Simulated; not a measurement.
# Cd8P12Br4, r2SCAN: a self-consistent calculation at fixed positions

Program: an electronic-structure code (development build), plane waves with its own PAW datasets. The cell is strained, with displaced atoms. It was generated, and needn't be a real material.

## Input

Lengths are in Å, energies in eV and positions fractional. Keys for the starting density, mixing and convergence are left out.

```yaml
crystal:
  lattice:
    - [2.667418, 4.540118, 7.394026]
    - [4.026771, -4.530421, -0.014751]
    - [5.394947, 4.528567, -7.407764]
  atoms:
    - { symbol: Cd, position: [0.071568, 0.873182, 0.074685] }
    - { symbol: Cd, position: [0.568184, 0.839612, 0.566572] }
    - { symbol: Cd, position: [0.176168, 0.127797, 0.66938] }
    - { symbol: Cd, position: [0.693432, 0.15168, 0.179753] }
    - { symbol: Cd, position: [0.360834, 0.383507, 0.270921] }
    - { symbol: Cd, position: [0.86408, 0.36436, 0.788076] }
    - { symbol: Cd, position: [0.461119, 0.640933, 0.894285] }
    - { symbol: Cd, position: [0.958423, 0.64386, 0.391007] }
    - { symbol: P, position: [0.246776, 0.068283, 0.910231] }
    - { symbol: P, position: [0.746897, 0.107747, 0.412037] }
    - { symbol: P, position: [0.439347, 0.188681, 0.630563] }
    - { symbol: P, position: [0.946988, 0.192092, 0.15154] }
    - { symbol: P, position: [0.028016, 0.456584, 0.024429] }
    - { symbol: P, position: [0.527388, 0.467504, 0.516078] }
    - { symbol: P, position: [0.491662, 0.049625, 0.975042] }
    - { symbol: P, position: [0.98169, 0.039366, 0.474497] }
    - { symbol: P, position: [0.094716, 0.35002, 0.306833] }
    - { symbol: P, position: [0.610911, 0.332477, 0.810503] }
    - { symbol: P, position: [0.331721, 0.400455, 0.044072] }
    - { symbol: P, position: [0.823738, 0.406598, 0.501208] }
    - { symbol: Br, position: [0.339053, 0.875034, 0.276499] }
    - { symbol: Br, position: [0.866197, 0.883637, 0.780007] }
    - { symbol: Br, position: [0.197126, 0.590178, 0.656174] }
    - { symbol: Br, position: [0.718462, 0.634492, 0.146805] }
kpoints:
  mp_grid: { grid: [2, 3, 2], shift: [0.0, 0.5, 0.0] }
magnetization:
  spin_polarized: false
scf:
  occupations: { method: cold, width: 0.2837 }
  lower_state_search: "off"
hamiltonian:
  pseudopotentials: { kind: paw }
  xc: r2scan
basis:
  ecutwfc: 500
```

## Result

- Free energy: -86429.1300 eV per cell, -3601.2138 eV per atom (its zero depends on the PAW datasets)
- Energy extrapolated to zero smearing: -86429.1300 eV per cell
- Valence electrons: 248
- k-points at the start of the run: 8
- Spin: not polarised

Electrons near each atom are the smooth valence density's integral over a sphere (radii in Å: Cd 1.40, P 1.39, Br 1.40). The spheres may overlap, only waves up to 11 Å⁻¹ are summed, and the values aren't ionic charges.

| Atom | Electrons |
|---|---|
| Cd 1 | 18.71 |
| Cd 2 | 18.77 |
| Cd 3 | 18.93 |
| Cd 4 | 18.99 |
| Cd 5 | 18.90 |
| Cd 6 | 18.77 |
| Cd 7 | 18.75 |
| Cd 8 | 19.01 |
| P 9 | 4.64 |
| P 10 | 5.08 |
| P 11 | 4.76 |
| P 12 | 5.16 |
| P 13 | 4.55 |
| P 14 | 4.68 |
| P 15 | 4.56 |
| P 16 | 4.64 |
| P 17 | 4.80 |
| P 18 | 4.58 |
| P 19 | 4.57 |
| P 20 | 4.98 |
| Br 21 | 6.10 |
| Br 22 | 6.08 |
| Br 23 | 6.10 |
| Br 24 | 6.11 |

Long-wave Fourier components of the smooth valence density, as its integral over the cell times exp(-iG·r), in electrons:

| h k l | d, Å | Re | Im |
|---|---|---|---|
| 0 0 1 | 9.984 | 0.60 | -3.79 |
| 1 0 0 | 8.723 | 3.73 | 0.62 |
| 1 0 -1 | 7.397 | -4.23 | -0.77 |
| 1 0 1 | 5.968 | 0.55 | -8.54 |
| 0 1 0 | 5.961 | -4.29 | -7.87 |
| 1 -1 0 | 5.395 | 2.76 | 1.80 |
| 0 1 -1 | 5.159 | 1.18 | -4.71 |
| 0 1 1 | 5.078 | -0.34 | -0.48 |
| 1 -1 -1 | 4.994 | 13.0 | -8.64 |
| 0 0 2 | 4.992 | -19.2 | -11.9 |
| 1 0 -2 | 4.796 | 2.12 | 0.72 |
| 1 1 0 | 4.554 | 7.08 | -4.57 |
| 1 -1 1 | 4.532 | -13.4 | 0.40 |
| 2 0 0 | 4.361 | 20.0 | 5.27 |

This state isn't known to be the ground state.
